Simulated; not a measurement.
# OsBr6K, PBEsol with spin-orbit coupling: a self-consistent calculation at fixed positions

Program: an electronic-structure code (development build), plane waves with its own PAW datasets. The cell is a known structure type with other elements put in, at an estimated volume. It was generated, and needn't be a real material.

## Input

Lengths are in Å, energies in eV and positions fractional. Keys for the starting density, mixing and convergence are left out.

```yaml
crystal:
  lattice:
    - [6.42473904, 0.0, 0.0]
    - [-0.80300903, 6.37435521, 0.0]
    - [-0.80300903, -0.91050798, 6.30900045]
  atoms:
    - { symbol: Os, position: [0.0, 0.0, 0.0], spin: 2, spin_axis: [-0.12499, -0.14172, 0.98198] }
    - { symbol: Br, position: [0.717, 0.789, 0.103] }
    - { symbol: Br, position: [0.103, 0.717, 0.789] }
    - { symbol: Br, position: [0.789, 0.103, 0.717] }
    - { symbol: Br, position: [0.283, 0.211, 0.897] }
    - { symbol: Br, position: [0.897, 0.283, 0.211] }
    - { symbol: Br, position: [0.211, 0.897, 0.283] }
    - { symbol: K, position: [0.5, 0.5, 0.5] }
kpoints:
  mp_grid: { grid: [3, 3, 3], shift: [0.5, 0.5, 0.5] }
magnetization:
  noncollinear: true
  spin_orbit: true
scf:
  occupations: { method: fermi_dirac, width: 0.0973 }
hamiltonian:
  pseudopotentials: { kind: paw_fr }
  xc: pbesol
basis:
  ecutwfc: 420
```

## Result

- Free energy: -29219.8998 eV per cell, -3652.4875 eV per atom (its zero depends on the PAW datasets)
- Energy extrapolated to zero smearing: -29219.7947 eV per cell
- Valence electrons: 67
- k-points at the start of the run: 14
- Spin: spinor wavefunctions
- Total spin moment of the cell: about (0.0, 0.0, 0.1) μB

Electrons near each atom are the smooth valence density's integral over a sphere (radii in Å: Os 1.40, Br 1.40, K 1.40). The spheres may overlap, only waves up to 11 Å⁻¹ are summed, and the values aren't ionic charges. The spin moments are the program's own, under a smooth weight round each atom that overlaps its neighbours', so an atom can show some of a neighbour's spin and they needn't add up to the total.

| Atom | Electrons | Spin moment (x, y, z), μB |
|---|---|---|
| Os 1 | 15.28 | 0.00, 0.00, 0.06 |
| Br 2 | 6.18 | 0.00, 0.00, 0.01 |
| Br 3 | 6.18 | 0.00, 0.00, 0.01 |
| Br 4 | 6.18 | 0.00, 0.00, 0.01 |
| Br 5 | 6.18 | 0.00, 0.00, 0.01 |
| Br 6 | 6.18 | 0.00, 0.00, 0.01 |
| Br 7 | 6.18 | 0.00, 0.00, 0.01 |
| K 8 | 7.76 | 0.00, 0.00, 0.00 |

Long-wave Fourier components of the smooth valence density, as its integral over the cell times exp(-iG·r), in electrons:

| h k l | d, Å | Re | Im |
|---|---|---|---|
| 0 0 1 | 6.309 | 15.9 | 0.00 |
| 1 0 0 | 6.309 | 15.9 | 0.00 |
| 0 1 0 | 6.309 | 15.9 | 0.00 |
| 1 0 -1 | 4.819 | 16.7 | 0.00 |
| 1 -1 0 | 4.819 | 16.7 | 0.00 |
| 0 1 -1 | 4.819 | 16.7 | 0.00 |
| 0 1 1 | 4.173 | 19.5 | 0.00 |
| 1 0 1 | 4.173 | 19.5 | 0.00 |
| 1 1 0 | 4.173 | 19.5 | 0.00 |
| 1 -1 -1 | 3.829 | 9.81 | 0.00 |
| 1 -1 1 | 3.829 | 9.81 | 0.00 |
| 1 1 -1 | 3.829 | 9.81 | 0.00 |
| 1 1 1 | 3.212 | -10.6 | 0.00 |
| 0 0 2 | 3.155 | 5.20 | 0.00 |

A later search on this cell and these settings reached a state 2.2 meV per atom lower, so the state above isn't the ground state.
